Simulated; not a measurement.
# Zr2FeNiCl12, r2SCAN: a self-consistent calculation at fixed positions

Program: an electronic-structure code (development build), plane waves with its own PAW datasets. The cell is a crystal's, with a point defect. It was generated, and needn't be a real material.

## Input

Lengths are in Å, energies in eV and positions fractional. Keys for the starting density, mixing and convergence are left out.

```yaml
crystal:
  lattice:
    - [3.179772, 5.339156, -0.045076]
    - [-3.192859, 5.346712, -0.126241]
    - [0.152254, -0.185542, 11.62112]
  atoms:
    - { symbol: Zr, position: [0.66068, 0.669189, 0.750117] }
    - { symbol: Zr, position: [0.319279, 0.350129, 0.252337] }
    - { symbol: Fe, position: [0.993546, 0.015258, 0.745848] }
    - { symbol: Ni, position: [0.967929, 0.032082, 0.250864] }
    - { symbol: Cl, position: [0.350048, 0.987291, 0.625065] }
    - { symbol: Cl, position: [0.665244, 0.343422, 0.62992] }
    - { symbol: Cl, position: [0.966143, 0.672418, 0.626183] }
    - { symbol: Cl, position: [0.681498, 0.97868, 0.858397] }
    - { symbol: Cl, position: [0.987646, 0.338139, 0.878776] }
    - { symbol: Cl, position: [0.316481, 0.713382, 0.872022] }
    - { symbol: Cl, position: [0.665258, 0.020504, 0.369013] }
    - { symbol: Cl, position: [0.288019, 0.676831, 0.366651] }
    - { symbol: Cl, position: [0.016869, 0.30031, 0.361952] }
    - { symbol: Cl, position: [0.335254, 0.042497, 0.128862] }
    - { symbol: Cl, position: [0.011778, 0.665935, 0.134114] }
    - { symbol: Cl, position: [0.682765, 0.30941, 0.134492] }
kpoints:
  mp_grid: { grid: [4, 4, 2], shift: [0.5, 0.5, 0.5] }
magnetization:
  spin_polarized: false
scf:
  occupations: { method: fermi_dirac }
  lower_state_search: "off"
hamiltonian:
  pseudopotentials: { kind: paw }
  xc: r2scan
basis:
  ecutwfc: 500
```

## Result

- Free energy: -31746.7494 eV per cell, -1984.1718 eV per atom (its zero depends on the PAW datasets)
- Energy extrapolated to zero smearing: -31746.6084 eV per cell
- Valence electrons: 142
- k-points at the start of the run: 16
- Spin: not polarised

Electrons near each atom are the smooth valence density's integral over a sphere (radii in Å: Zr 1.40, Fe 1.40, Ni 1.38, Cl 1.28). The spheres may overlap, only waves up to 11 Å⁻¹ are summed, and the values aren't ionic charges.

| Atom | Electrons |
|---|---|
| Zr 1 | 10.03 |
| Zr 2 | 10.10 |
| Fe 3 | 15.13 |
| Ni 4 | 17.41 |
| Cl 5 | 6.22 |
| Cl 6 | 6.27 |
| Cl 7 | 6.26 |
| Cl 8 | 6.31 |
| Cl 9 | 6.21 |
| Cl 10 | 6.24 |
| Cl 11 | 6.24 |
| Cl 12 | 6.30 |
| Cl 13 | 6.32 |
| Cl 14 | 6.29 |
| Cl 15 | 6.25 |
| Cl 16 | 6.26 |

Long-wave Fourier components of the smooth valence density, as its integral over the cell times exp(-iG·r), in electrons:

| h k l | d, Å | Re | Im |
|---|---|---|---|
| 0 0 1 | 11.614 | -0.80 | -2.87 |
| 0 0 2 | 5.807 | -54.6 | -0.49 |
| 0 1 0 | 5.476 | 23.2 | -4.75 |
| 1 0 0 | 5.467 | 23.4 | 3.83 |
| 1 1 0 | 5.341 | 20.4 | -0.20 |
| 0 1 -1 | 5.028 | 19.9 | 0.63 |
| 1 0 1 | 4.958 | -14.5 | -4.70 |
| 1 0 -1 | 4.936 | 15.5 | 3.95 |
| 1 1 -1 | 4.912 | -19.6 | 1.88 |
| 0 1 1 | 4.881 | -20.4 | -1.35 |
| 1 1 1 | 4.795 | 17.6 | -3.91 |
| 0 1 -2 | 4.063 | -18.7 | 2.74 |
| 1 1 -2 | 3.995 | -21.0 | -2.24 |
| 1 0 2 | 3.992 | -18.2 | -2.43 |

This state isn't known to be the ground state.
